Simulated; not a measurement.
# Pd3Tl3Pr3, PBE +U: a self-consistent calculation at fixed positions

Program: an electronic-structure code (development build), plane waves with its own PAW datasets. The cell matches entry 1523610 of the Crystallography Open Database, at 0.992 times its volume per atom.

## Input

Lengths are in Å, energies in eV and positions fractional. Keys for the starting density, mixing and convergence are left out.

```yaml
crystal:
  lattice:
    - [7.82288278, 0.0, 0.0]
    - [-3.91144139, 6.77481196, 0.0]
    - [0.0, 0.0, 3.91941985]
  atoms:
    - { symbol: Pd, position: [0.0, 0.0, 0.5], spin: 1.0 }
    - { symbol: Tl, position: [0.245, 0.0, 0.5] }
    - { symbol: Tl, position: [0.755, 0.755, 0.5] }
    - { symbol: Tl, position: [0.0, 0.245, 0.5] }
    - { symbol: Pd, position: [0.3333, 0.6667, 0.0], spin: 1.0 }
    - { symbol: Pd, position: [0.6667, 0.3333, 0.0], spin: 1.0 }
    - { symbol: Pr, position: [0.585, 0.0, 0.5], spin: 2.0 }
    - { symbol: Pr, position: [0.415, 0.415, 0.5], spin: 2.0 }
    - { symbol: Pr, position: [0.0, 0.585, 0.5], spin: 2.0 }
kpoints:
  mp_grid: { grid: [3, 3, 5], shift: [0.0, 0.0, 0.0] }
magnetization:
  spin_polarized: true
scf:
  occupations: { method: fermi_dirac, width: 0.0445 }
hamiltonian:
  pseudopotentials: { kind: paw }
  xc: pbe
  hubbard:
    projectors: all-electron-ortho-atomic
    sites:
      - { species: Pd, l: d, u_eff: 1.4 }
      - { species: Pr, l: f, u_eff: 3.27 }
basis:
  ecutwfc: 420
```

## Result

- Free energy: -76028.8841 eV per cell, -8447.6538 eV per atom (its zero depends on the PAW datasets)
- Energy extrapolated to zero smearing: -76028.8657 eV per cell
- Valence electrons: 132
- k-points at the start of the run: 23 (the crystal's symmetry wasn't imposed)
- Spin: collinear
- Total spin moment of the cell: about 6.5 μB

Electrons near each atom are the smooth valence density's integral over a sphere (radii in Å: Pd 1.40, Tl 1.40, Pr 1.40). The spheres may overlap, only waves up to 11 Å⁻¹ are summed, and the values aren't ionic charges. The spin moments are the program's own, from other spheres that don't overlap.

| Atom | Electrons | Spin moment, μB |
|---|---|---|
| Pd 1 | 20.32 | 0.01 |
| Tl 2 | 12.72 | 0.00 |
| Tl 3 | 12.72 | 0.01 |
| Tl 4 | 12.72 | 0.01 |
| Pd 5 | 17.29 | -0.02 |
| Pd 6 | 17.29 | -0.02 |
| Pr 7 | 10.64 | 1.98 |
| Pr 8 | 10.64 | 1.98 |
| Pr 9 | 10.64 | 1.98 |

Long-wave Fourier components of the smooth valence density, as its integral over the cell times exp(-iG·r), in electrons:

| h k l | d, Å | Re | Im |
|---|---|---|---|
| 1 0 0 | 6.775 | 4.18 | 0.00 |
| 1 -1 0 | 6.775 | 4.17 | 0.00 |
| 0 1 0 | 6.775 | 4.18 | 0.00 |
| 0 0 1 | 3.919 | -35.4 | 0.00 |
| 2 -1 0 | 3.911 | 24.0 | 2.64 |
| 1 1 0 | 3.911 | 24.0 | -2.65 |
| 1 -2 0 | 3.911 | 24.0 | -2.65 |
| 1 0 1 | 3.393 | -29.0 | 0.00 |
| 1 0 -1 | 3.393 | -29.0 | 0.00 |
| 1 -1 1 | 3.393 | -29.1 | 0.00 |
| 1 -1 -1 | 3.393 | -29.1 | 0.00 |
| 0 1 1 | 3.393 | -29.0 | 0.00 |
| 0 1 -1 | 3.393 | -29.0 | 0.00 |
| 2 0 0 | 3.387 | 5.11 | -0.01 |

This state isn't known to be the ground state. An open f shell has many self-consistent states, and a run often ends in a higher one.
